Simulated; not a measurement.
# Lu7Te2Pd2, r2SCAN: a self-consistent calculation at fixed positions

Program: an electronic-structure code (development build), plane waves with its own PAW datasets. The cell matches entry 4344166 of the Crystallography Open Database, at 0.999 times its volume per atom.

## Input

Lengths are in Å, energies in eV and positions fractional. Keys for the starting density, mixing and convergence are left out.

```yaml
crystal:
  lattice:
    - [-1.941239, 7.591827, 4.722176]
    - [3.882477, 0.0, 0.0]
    - [1.941239, 7.591827, -4.722176]
  atoms:
    - { symbol: Lu, position: [0.0008, 0.0008, 0.9992] }
    - { symbol: Te, position: [0.2673, 0.7673, 0.7327] }
    - { symbol: Lu, position: [0.9094, 0.2657, 0.378] }
    - { symbol: Lu, position: [0.622, 0.2657, 0.0906] }
    - { symbol: Pd, position: [0.696, 0.9325, 0.831] }
    - { symbol: Pd, position: [0.169, 0.9325, 0.304] }
    - { symbol: Lu, position: [0.3102, 0.6267, 0.0568] }
    - { symbol: Lu, position: [0.9432, 0.6267, 0.6898] }
    - { symbol: Lu, position: [0.2868, 0.4172, 0.4524] }
    - { symbol: Lu, position: [0.5476, 0.4172, 0.7132] }
    - { symbol: Te, position: [0.6611, 0.6611, 0.3389] }
kpoints:
  mp_grid: { grid: [3, 5, 3], shift: [0.0, 0.5, 0.0] }
magnetization:
  spin_polarized: false
scf:
  occupations: { method: fermi_dirac }
  lower_state_search: "off"
hamiltonian:
  pseudopotentials: { kind: paw }
  xc: r2scan
basis:
  ecutwfc: 500
```

## Result

- Free energy: -131177.0192 eV per cell, -11925.1836 eV per atom (its zero depends on the PAW datasets)
- Energy extrapolated to zero smearing: -131176.8924 eV per cell
- Valence electrons: 243
- k-points at the start of the run: 16
- Spin: not polarised

Electrons near each atom are the smooth valence density's integral over a sphere (radii in Å: Lu 1.40, Te 1.40, Pd 1.40). The spheres may overlap, only waves up to 11 Å⁻¹ are summed, and the values aren't ionic charges.

| Atom | Electrons |
|---|---|
| Lu 1 | 22.73 |
| Te 2 | 14.33 |
| Lu 3 | 22.81 |
| Lu 4 | 22.81 |
| Pd 5 | 17.47 |
| Pd 6 | 17.47 |
| Lu 7 | 22.87 |
| Lu 8 | 22.87 |
| Lu 9 | 22.87 |
| Lu 10 | 22.87 |
| Te 11 | 14.34 |

Long-wave Fourier components of the smooth valence density, as its integral over the cell times exp(-iG·r), in electrons:

| h k l | d, Å | Re | Im |
|---|---|---|---|
| 0 0 1 | 8.020 | 5.13 | 1.68 |
| 1 0 0 | 8.020 | 5.13 | -1.68 |
| 1 0 1 | 7.592 | -26.0 | 0.00 |
| 1 0 -1 | 4.722 | 2.27 | 16.2 |
| 1 0 2 | 4.461 | 2.59 | -1.78 |
| 2 0 1 | 4.461 | 2.59 | 1.78 |
| 0 0 2 | 4.010 | -6.67 | 6.46 |
| 2 0 0 | 4.010 | -6.67 | -6.46 |
| 2 0 2 | 3.796 | -9.06 | 0.00 |
| 0 1 1 | 3.761 | 8.31 | 0.00 |
| 1 -1 0 | 3.761 | 8.31 | 0.00 |
| 1 -1 -1 | 3.591 | -24.4 | 1.38 |
| 0 1 0 | 3.591 | -24.4 | 1.38 |
| 0 1 2 | 3.246 | 11.0 | -0.69 |

This state isn't known to be the ground state.
